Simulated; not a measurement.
# H8CaFN2, a composed functional: a self-consistent calculation at fixed positions

Program: an electronic-structure code (development build), plane waves with its own PAW datasets. The cell is a crystal's, with a point defect. It was generated, and needn't be a real material.

## Input

Lengths are in Å, energies in eV and positions fractional. Keys for the starting density, mixing and convergence are left out.

```yaml
crystal:
  lattice:
    - [2.355284, 4.082357, -0.000727]
    - [-2.354774, 4.082062, -0.000897]
    - [0.000275, -0.001513, 7.602619]
  atoms:
    - { symbol: H, position: [0.483069, 0.061587, 0.428412] }
    - { symbol: H, position: [0.909494, 0.539624, 0.947104] }
    - { symbol: H, position: [0.461699, 0.465273, 0.420334] }
    - { symbol: H, position: [0.539464, 0.920887, 0.922941] }
    - { symbol: H, position: [0.076289, 0.480965, 0.438551] }
    - { symbol: H, position: [0.534172, 0.575547, 0.935707] }
    - { symbol: H, position: [0.347606, 0.351786, 0.218076] }
    - { symbol: H, position: [0.667046, 0.660539, 0.714385] }
    - { symbol: Ca, position: [0.31944, 0.332204, 0.004716] }
    - { symbol: F, position: [0.687027, 0.668642, 0.502654] }
    - { symbol: "N", position: [0.355782, 0.338482, 0.390082] }
    - { symbol: "N", position: [0.705311, 0.659348, 0.863917] }
kpoints:
  mp_grid: { grid: [5, 5, 3], shift: [0.0, 0.0, 0.0] }
magnetization:
  spin_polarized: false
scf:
  occupations: { method: gaussian, width: 0.1342 }
  lower_state_search: "off"
hamiltonian:
  pseudopotentials: { kind: paw }
  xc: { exchange: { slater: 0.48, pbe: 0.52 }, correlation: lyp }
basis:
  ecutwfc: 420
```

## Result

- Free energy: -3455.2532 eV per cell, -287.9378 eV per atom (its zero depends on the PAW datasets)
- Energy extrapolated to zero smearing: -3455.2260 eV per cell
- Valence electrons: 35
- k-points at the start of the run: 38
- Spin: not polarised

Electrons near each atom are the smooth valence density's integral over a sphere (radii in Å: H 0.66, Ca 1.40, F 0.96, N 1.02). The spheres may overlap, only waves up to 11 Å⁻¹ are summed, and the values aren't ionic charges.

| Atom | Electrons |
|---|---|
| H 1 | 0.70 |
| H 2 | 0.95 |
| H 3 | 1.01 |
| H 4 | 0.79 |
| H 5 | 0.67 |
| H 6 | 0.75 |
| H 7 | 0.73 |
| H 8 | 0.70 |
| Ca 9 | 8.98 |
| F 10 | 6.64 |
| N 11 | 5.25 |
| N 12 | 5.27 |

Long-wave Fourier components of the smooth valence density, as its integral over the cell times exp(-iG·r), in electrons:

| h k l | d, Å | Re | Im |
|---|---|---|---|
| 0 0 1 | 7.603 | 1.54 | 0.24 |
| 1 1 0 | 4.082 | -13.8 | 1.62 |
| 1 0 0 | 4.080 | -11.2 | 0.08 |
| 0 1 0 | 4.080 | -12.9 | -0.42 |
| 0 0 2 | 3.801 | 14.5 | 9.47 |
| 1 1 -1 | 3.597 | -7.13 | 5.44 |
| 1 1 1 | 3.596 | 5.80 | 2.98 |
| 1 0 -1 | 3.595 | 7.10 | -6.76 |
| 0 1 -1 | 3.595 | 6.24 | -5.34 |
| 1 0 1 | 3.595 | -5.80 | -5.05 |
| 0 1 1 | 3.594 | -6.30 | -5.25 |
| 1 1 -2 | 2.783 | -6.22 | 4.35 |
| 0 1 -2 | 2.781 | -5.21 | 2.89 |
| 1 0 -2 | 2.781 | -3.82 | 2.70 |

This state isn't known to be the ground state.
